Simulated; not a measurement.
# NiGa3Ca4, PBE: a self-consistent calculation at fixed positions

Program: an electronic-structure code (development build), plane waves with its own PAW datasets. The cell is a known structure type with other elements put in, then strained and with its atoms displaced. It was generated, and needn't be a real material.

## Input

Lengths are in Å, energies in eV and positions fractional. Keys for the starting density, mixing and convergence are left out.

```yaml
crystal:
  lattice:
    - [0.028691, 5.641734, 0.020891]
    - [5.709112, 0.028691, 0.029931]
    - [2.838882, 2.81426, -5.466122]
  atoms:
    - { symbol: Ni, position: [0.005891, 0.989105, 0.001094] }
    - { symbol: Ga, position: [0.494223, 0.505948, 0.006544] }
    - { symbol: Ca, position: [0.642695, 0.129788, 0.226749] }
    - { symbol: Ca, position: [0.877929, 0.866103, 0.763877] }
    - { symbol: Ca, position: [0.116387, 0.63237, 0.246041] }
    - { symbol: Ca, position: [0.365346, 0.372677, 0.756184] }
    - { symbol: Ga, position: [0.259238, 0.755158, 0.492753] }
    - { symbol: Ga, position: [0.760426, 0.253026, 0.497869] }
kpoints:
  mp_grid: { grid: [4, 4, 4], shift: [0.5, 0.5, 0.0] }
magnetization:
  spin_polarized: false
scf:
  occupations: { method: fermi_dirac }
  lower_state_search: "off"
hamiltonian:
  pseudopotentials: { kind: paw }
  xc: pbe
basis:
  ecutwfc: 420
```

## Result

- Free energy: -24445.3924 eV per cell, -3055.6741 eV per atom (its zero depends on the PAW datasets)
- Energy extrapolated to zero smearing: -24445.2952 eV per cell
- Valence electrons: 97
- k-points at the start of the run: 32
- Spin: not polarised

Electrons near each atom are the smooth valence density's integral over a sphere (radii in Å: Ni 1.38, Ga 1.40, Ca 1.40). The spheres may overlap, only waves up to 11 Å⁻¹ are summed, and the values aren't ionic charges.

| Atom | Electrons |
|---|---|
| Ni 1 | 17.76 |
| Ga 2 | 12.22 |
| Ca 3 | 8.94 |
| Ca 4 | 8.96 |
| Ca 5 | 9.02 |
| Ca 6 | 8.91 |
| Ga 7 | 12.16 |
| Ga 8 | 12.13 |

Long-wave Fourier components of the smooth valence density, as its integral over the cell times exp(-iG·r), in electrons:

| h k l | d, Å | Re | Im |
|---|---|---|---|
| 0 0 1 | 5.491 | 7.47 | -1.21 |
| 0 1 0 | 5.087 | 5.00 | 1.85 |
| 0 1 1 | 5.043 | 6.08 | 1.20 |
| 1 0 0 | 5.033 | 6.51 | -0.56 |
| 1 0 1 | 5.003 | 5.55 | -0.19 |
| 1 1 1 | 4.033 | 5.02 | 1.51 |
| 1 -1 0 | 3.993 | 4.89 | -0.42 |
| 1 1 0 | 3.271 | 42.8 | 22.6 |
| 1 -1 1 | 3.233 | 42.2 | 22.2 |
| 1 1 2 | 3.231 | 42.8 | -24.7 |
| 1 -1 -1 | 3.226 | 42.0 | -25.0 |
| 0 1 -1 | 3.097 | 4.96 | 0.96 |
| 1 0 -1 | 3.081 | 3.80 | 0.00 |
| 0 1 2 | 3.067 | 3.18 | 0.91 |

This state isn't known to be the ground state.
